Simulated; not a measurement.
# Au2Tl2Cl8, r2SCAN with spin-orbit coupling: a self-consistent calculation at fixed positions

Program: an electronic-structure code (development build), plane waves with its own PAW datasets. The cell is strained, with displaced atoms. It was generated, and needn't be a real material.

## Input

Lengths are in Å, energies in eV and positions fractional. Keys for the starting density, mixing and convergence are left out.

```yaml
crystal:
  lattice:
    - [0.043348, 5.959841, 0.096656]
    - [6.169177, -2.934161, -0.082378]
    - [2.09389, -0.141987, -9.711384]
  atoms:
    - { symbol: Au, position: [0.001905, 0.503223, 0.501041] }
    - { symbol: Au, position: [0.506416, 0.508358, 0.997985] }
    - { symbol: Tl, position: [0.213398, 0.995747, 0.740551] }
    - { symbol: Tl, position: [0.78902, 0.006577, 0.239929] }
    - { symbol: Cl, position: [0.815478, 0.14673, 0.571194] }
    - { symbol: Cl, position: [0.683831, 0.883401, 0.947931] }
    - { symbol: Cl, position: [0.225983, 0.875852, 0.428827] }
    - { symbol: Cl, position: [0.347882, 0.133009, 0.072761] }
    - { symbol: Cl, position: [0.723146, 0.534131, 0.641382] }
    - { symbol: Cl, position: [0.165426, 0.431222, 0.860882] }
    - { symbol: Cl, position: [0.280804, 0.475102, 0.362276] }
    - { symbol: Cl, position: [0.819646, 0.544654, 0.135618] }
kpoints:
  mp_grid: { grid: [4, 3, 2], shift: [0.0, 0.0, 0.5] }
magnetization:
  noncollinear: true
  spin_orbit: true
scf:
  occupations: { method: fermi_dirac }
hamiltonian:
  pseudopotentials: { kind: paw_fr }
  xc: r2scan
basis:
  ecutwfc: 500
```

## Result

- Free energy: -57802.1507 eV per cell, -4816.8459 eV per atom (its zero depends on the PAW datasets)
- Energy extrapolated to zero smearing: -57802.1506 eV per cell
- Valence electrons: 120
- k-points at the start of the run: 12
- Spin: spinor wavefunctions, with every site's spin moment under 0.01 μB

Electrons near each atom are the smooth valence density's integral over a sphere (radii in Å: Au 1.40, Tl 1.40, Cl 1.28). The spheres may overlap, only waves up to 11 Å⁻¹ are summed, and the values aren't ionic charges.

| Atom | Electrons |
|---|---|
| Au 1 | 18.13 |
| Au 2 | 18.03 |
| Tl 3 | 11.07 |
| Tl 4 | 11.08 |
| Cl 5 | 6.34 |
| Cl 6 | 6.25 |
| Cl 7 | 6.25 |
| Cl 8 | 6.23 |
| Cl 9 | 6.22 |
| Cl 10 | 6.19 |
| Cl 11 | 6.22 |
| Cl 12 | 6.25 |

Long-wave Fourier components of the smooth valence density, as its integral over the cell times exp(-iG·r), in electrons:

| h k l | d, Å | Re | Im |
|---|---|---|---|
| 0 0 1 | 9.696 | 0.44 | -0.25 |
| 0 1 0 | 6.044 | -18.1 | -0.45 |
| 0 1 1 | 5.714 | 2.31 | -0.75 |
| 1 0 0 | 5.389 | 5.65 | 0.80 |
| 1 -1 0 | 5.299 | 3.65 | 0.38 |
| 1 -1 -1 | 4.913 | 24.4 | 0.42 |
| 1 0 1 | 4.851 | -23.5 | 4.82 |
| 0 0 2 | 4.848 | 22.0 | -3.14 |
| 0 1 -1 | 4.693 | -0.29 | 0.84 |
| 1 0 -1 | 4.582 | -42.7 | 1.82 |
| 1 -1 1 | 4.425 | 44.2 | 1.71 |
| 0 1 2 | 4.258 | -40.4 | -0.76 |
| 1 -1 -2 | 3.820 | 12.4 | 0.97 |
| 1 0 2 | 3.731 | 12.1 | 0.49 |

This state isn't known to be the ground state.
